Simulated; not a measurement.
# Yb2Co4, a composed functional: a self-consistent calculation at fixed positions

Program: an electronic-structure code (development build), plane waves with its own PAW datasets. The cell is a slab in vacuum. It was generated, and needn't be a real material.

## Input

Lengths are in Å, energies in eV and positions fractional. Keys for the starting density, mixing and convergence are left out.

```yaml
crystal:
  lattice:
    - [5.026438, 0.0, 0.0]
    - [2.409368, 4.378315, 0.0]
    - [0.0, 0.0, 14.033674]
  atoms:
    - { symbol: Yb, position: [0.285839, 0.308629, 0.280224] }
    - { symbol: Yb, position: [0.352883, 0.319913, 0.067892] }
    - { symbol: Co, position: [0.811067, 0.869061, 0.171074] }
    - { symbol: Co, position: [0.803588, 0.333242, 0.157189] }
    - { symbol: Co, position: [0.271094, 0.848908, 0.163547] }
    - { symbol: Co, position: [0.607004, 0.673135, 0.011322] }
kpoints:
  mp_grid: { grid: [4, 4, 1], shift: [0.5, 0.0, 0.0] }
magnetization:
  spin_polarized: false
scf:
  occupations: { method: fermi_dirac }
  lower_state_search: standard
hamiltonian:
  pseudopotentials: { kind: paw }
  xc: { exchange: r2scan, correlation: pbe }
basis:
  ecutwfc: 500
```

## Result

- Free energy: -48122.6535 eV per cell, -8020.4422 eV per atom (its zero depends on the PAW datasets)
- Energy extrapolated to zero smearing: -48122.3636 eV per cell
- Valence electrons: 116
- k-points at the start of the run: 8
- Spin: not polarised

Electrons near each atom are the smooth valence density's integral over a sphere (radii in Å: Yb 1.40, Co 1.39). The spheres may overlap, only waves up to 11 Å⁻¹ are summed, and the values aren't ionic charges.

| Atom | Electrons |
|---|---|
| Yb 1 | 22.02 |
| Yb 2 | 22.15 |
| Co 3 | 16.60 |
| Co 4 | 16.65 |
| Co 5 | 16.62 |
| Co 6 | 16.27 |

Long-wave Fourier components of the smooth valence density, as the integral over the cell of the density times exp(-iG·r), in electrons:

| h k l | d, Å | Re | Im |
|---|---|---|---|
| 0 0 1 | 14.034 | 59.6 | -77.1 |
| 0 0 2 | 7.017 | -12.8 | -53.3 |
| 0 0 3 | 4.678 | -13.4 | -7.72 |
| 1 0 0 | 4.404 | -19.1 | -12.6 |
| 0 1 0 | 4.378 | -10.8 | -12.9 |
| 1 1 0 | 4.314 | -13.7 | 5.94 |
| 1 0 1 | 4.202 | -29.9 | 7.67 |
| 1 0 -1 | 4.202 | -3.62 | 2.13 |
| 0 1 1 | 4.180 | -22.6 | 5.19 |
| 0 1 -1 | 4.180 | 7.18 | 3.55 |
| 1 1 1 | 4.124 | 10.3 | 2.49 |
| 1 1 -1 | 4.124 | -10.5 | -13.5 |
| 1 0 2 | 3.730 | -10.6 | 11.4 |
| 1 0 -2 | 3.730 | -25.2 | 8.24 |

This state isn't known to be the ground state. Spin polarisation was switched off, and a magnetic state may lie much lower.
